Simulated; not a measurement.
# In4Li4O8, PBE: a self-consistent calculation at fixed positions

Program: an electronic-structure code (development build), plane waves with its own PAW datasets. The cell is a known structure type with other elements put in, at an estimated volume. It was generated, and needn't be a real material.

## Input

Lengths are in Å, energies in eV and positions fractional. Keys for the starting density, mixing and convergence are left out.

```yaml
crystal:
  lattice:
    - [5.543268, 0.0, 0.0]
    - [0.0, 5.543268, 0.0]
    - [0.0, 0.0, 6.749492]
  atoms:
    - { symbol: In, position: [0.176, 0.176, 0.0] }
    - { symbol: In, position: [0.324, 0.676, 0.25] }
    - { symbol: In, position: [0.824, 0.824, 0.5] }
    - { symbol: In, position: [0.676, 0.324, 0.75] }
    - { symbol: Li, position: [0.811, 0.811, 0.0] }
    - { symbol: Li, position: [0.689, 0.311, 0.25] }
    - { symbol: Li, position: [0.189, 0.189, 0.5] }
    - { symbol: Li, position: [0.311, 0.689, 0.75] }
    - { symbol: O, position: [0.211, 0.835, 0.022] }
    - { symbol: O, position: [0.665, 0.711, 0.272] }
    - { symbol: O, position: [0.789, 0.165, 0.522] }
    - { symbol: O, position: [0.335, 0.289, 0.772] }
    - { symbol: O, position: [0.711, 0.665, 0.728] }
    - { symbol: O, position: [0.165, 0.789, 0.478] }
    - { symbol: O, position: [0.289, 0.335, 0.228] }
    - { symbol: O, position: [0.835, 0.211, 0.978] }
kpoints:
  mp_grid: { grid: [3, 3, 3], shift: [0.0, 0.0, 0.5] }
magnetization:
  spin_polarized: false
scf:
  occupations: { method: fermi_dirac }
  lower_state_search: "off"
hamiltonian:
  pseudopotentials: { kind: paw }
  xc: pbe
basis:
  ecutwfc: 420
```

## Result

- Free energy: -27750.4393 eV per cell, -1734.4025 eV per atom (its zero depends on the PAW datasets)
- Energy extrapolated to zero smearing: -27750.4393 eV per cell
- Valence electrons: 112
- k-points at the start of the run: 6
- Spin: not polarised

Electrons near each atom are the smooth valence density's integral over a sphere (radii in Å: In 1.40, Li 1.40, O 0.95). The spheres may overlap, only waves up to 11 Å⁻¹ are summed, and the values aren't ionic charges.

| Atom | Electrons |
|---|---|
| In 1 | 12.71 |
| In 2 | 12.71 |
| In 3 | 12.71 |
| In 4 | 12.71 |
| Li 5 | 2.93 |
| Li 6 | 2.93 |
| Li 7 | 2.93 |
| Li 8 | 2.93 |
| O 9 | 5.84 |
| O 10 | 5.84 |
| O 11 | 5.84 |
| O 12 | 5.84 |
| O 13 | 5.84 |
| O 14 | 5.84 |
| O 15 | 5.84 |
| O 16 | 5.84 |

Long-wave Fourier components of the smooth valence density, as the integral over the cell of the density times exp(-iG·r), in electrons:

| h k l | d, Å | Re | Im |
|---|---|---|---|
| 0 1 1 | 4.284 | 16.8 | -16.8 |
| 0 1 -1 | 4.284 | -16.8 | -16.8 |
| 1 0 1 | 4.284 | -16.8 | -16.8 |
| 1 0 -1 | 4.284 | 16.8 | -16.8 |
| 1 1 0 | 3.920 | 13.6 | 0.00 |
| 1 -1 0 | 3.920 | 13.6 | 0.00 |
| 1 1 1 | 3.390 | 0.00 | -14.1 |
| 1 1 -1 | 3.390 | 0.00 | -14.1 |
| 1 -1 1 | 3.390 | 14.1 | 0.00 |
| 1 -1 -1 | 3.390 | -14.1 | 0.00 |
| 0 1 2 | 2.883 | 28.8 | 0.00 |
| 0 1 -2 | 2.883 | 28.8 | 0.00 |
| 1 0 2 | 2.883 | 28.8 | 0.00 |
| 1 0 -2 | 2.883 | 28.8 | 0.00 |

This state isn't known to be the ground state.
